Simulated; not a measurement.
# Al10Hg5Se20, PBEsol: a self-consistent calculation at fixed positions

Program: an electronic-structure code (development build), plane waves with its own PAW datasets. The cell is a slab in vacuum. It was generated, and needn't be a real material.

## Input

Lengths are in Å, energies in eV and positions fractional. Keys for the starting density, mixing and convergence are left out.

```yaml
crystal:
  lattice:
    - [6.734087, 0.0, 0.0]
    - [2.322341, 5.116801, 0.0]
    - [0.0, 0.0, 41.19770842]
  atoms:
    - { symbol: Al, position: [0.569318, 0.716135, 0.22051966] }
    - { symbol: Al, position: [0.00736, 0.480368, 0.34129658] }
    - { symbol: Al, position: [0.486154, 0.22882, 0.4601711] }
    - { symbol: Al, position: [0.970139, 0.973394, 0.58369572] }
    - { symbol: Al, position: [0.412698, 0.802608, 0.70099234] }
    - { symbol: Hg, position: [0.422392, 0.780489, 0.30994301] }
    - { symbol: Hg, position: [0.885709, 0.54095, 0.43211604] }
    - { symbol: Hg, position: [0.300026, 0.333474, 0.55452813] }
    - { symbol: Hg, position: [0.755842, 0.123898, 0.67627215] }
    - { symbol: Hg, position: [0.215841, 0.87757, 0.79367785] }
    - { symbol: Se, position: [0.889766, 0.316057, 0.24277483] }
    - { symbol: Se, position: [0.327178, 0.08224, 0.36148757] }
    - { symbol: Se, position: [0.767273, 0.870216, 0.4814619] }
    - { symbol: Se, position: [0.252697, 0.62845, 0.61065552] }
    - { symbol: Se, position: [0.64592, 0.409606, 0.72237222] }
    - { symbol: Se, position: [0.323571, 0.574885, 0.20632216] }
    - { symbol: Se, position: [0.758241, 0.322326, 0.33064027] }
    - { symbol: Se, position: [0.182054, 0.125645, 0.4457491] }
    - { symbol: Se, position: [0.669503, 0.887782, 0.56848294] }
    - { symbol: Se, position: [0.080227, 0.687283, 0.68907444] }
    - { symbol: Se, position: [0.098892, 0.673687, 0.30069191] }
    - { symbol: Se, position: [0.537463, 0.485492, 0.41405286] }
    - { symbol: Se, position: [0.965239, 0.240817, 0.53793469] }
    - { symbol: Se, position: [0.430114, 0.014583, 0.6586398] }
    - { symbol: Se, position: [0.873836, 0.774821, 0.77915767] }
    - { symbol: Se, position: [0.520163, 0.013446, 0.26399109] }
    - { symbol: Se, position: [0.959855, 0.790933, 0.38415085] }
    - { symbol: Se, position: [0.4086, 0.548267, 0.50282632] }
    - { symbol: Se, position: [0.874006, 0.352865, 0.62242981] }
    - { symbol: Se, position: [0.295426, 0.111377, 0.74819494] }
    - { symbol: Al, position: [0.179449, 0.402565, 0.25236223] }
    - { symbol: Al, position: [0.655209, 0.165506, 0.37337275] }
    - { symbol: Al, position: [0.103412, 0.94108, 0.49129472] }
    - { symbol: Al, position: [0.515665, 0.728212, 0.60691073] }
    - { symbol: Al, position: [0.005806, 0.482721, 0.73467096] }
kpoints:
  mp_grid: { grid: [3, 4, 1], shift: [0.0, 0.0, 0.0] }
magnetization:
  spin_polarized: false
scf:
  occupations: { method: fermi_dirac }
  lower_state_search: "off"
hamiltonian:
  pseudopotentials: { kind: paw }
  xc: pbesol
efield:
  axis: 3
  dipole_correction: true
  amplitude: -0.062
basis:
  ecutwfc: 420
```

## Result

- Free energy: -182085.0674 eV per cell, -5202.4305 eV per atom (its zero depends on the PAW datasets)
- Energy extrapolated to zero smearing: -182085.0126 eV per cell
- Valence electrons: 450
- k-points at the start of the run: 7
- Spin: not polarised

Electrons near each atom are the smooth valence density's integral over a sphere (radii in Å: Al 1.40, Hg 1.40, Se 1.40). The spheres may overlap, only waves up to 11 Å⁻¹ are summed, and the values aren't ionic charges.

| Atom | Electrons |
|---|---|
| Al 1 | 2.15 |
| Al 2 | 2.51 |
| Al 3 | 2.28 |
| Al 4 | 2.26 |
| Al 5 | 2.47 |
| Hg 6 | 18.67 |
| Hg 7 | 18.74 |
| Hg 8 | 18.56 |
| Hg 9 | 18.71 |
| Hg 10 | 18.52 |
| Se 11 | 15.05 |
| Se 12 | 15.07 |
| Se 13 | 15.16 |
| Se 14 | 15.25 |
| Se 15 | 15.19 |
| Se 16 | 15.11 |
| Se 17 | 15.28 |
| Se 18 | 15.24 |
| Se 19 | 15.17 |
| Se 20 | 15.10 |
| Se 21 | 15.26 |
| Se 22 | 15.14 |
| Se 23 | 15.07 |
| Se 24 | 15.22 |
| Se 25 | 14.93 |
| Se 26 | 15.11 |
| Se 27 | 15.19 |
| Se 28 | 15.12 |
| Se 29 | 14.99 |
| Se 30 | 15.21 |
| Al 31 | 2.29 |
| Al 32 | 2.54 |
| Al 33 | 2.28 |
| Al 34 | 2.60 |
| Al 35 | 2.31 |

Long-wave Fourier components of the smooth valence density, as its integral over the cell times exp(-iG·r), in electrons:

| h k l | d, Å | Re | Im |
|---|---|---|---|
| 0 0 1 | 41.198 | -223 | 7.76 |
| 0 0 2 | 20.599 | -71.0 | 7.28 |
| 0 0 3 | 13.733 | 45.4 | -8.32 |
| 0 0 4 | 10.299 | 44.0 | -7.50 |
| 0 0 5 | 8.239 | 4.42 | 0.22 |
| 0 0 6 | 6.866 | -21.0 | 11.0 |
| 1 0 0 | 6.132 | 2.05 | -16.0 |
| 1 0 1 | 6.065 | -3.15 | 7.48 |
| 1 0 -1 | 6.065 | -1.50 | -23.2 |
| 0 0 7 | 5.885 | -6.17 | 7.83 |
| 1 0 2 | 5.877 | 9.93 | 25.5 |
| 1 0 -2 | 5.877 | 5.94 | 3.35 |
| 1 0 3 | 5.599 | -0.58 | -2.56 |
| 1 0 -3 | 5.599 | -21.3 | 39.3 |

This state isn't known to be the ground state.
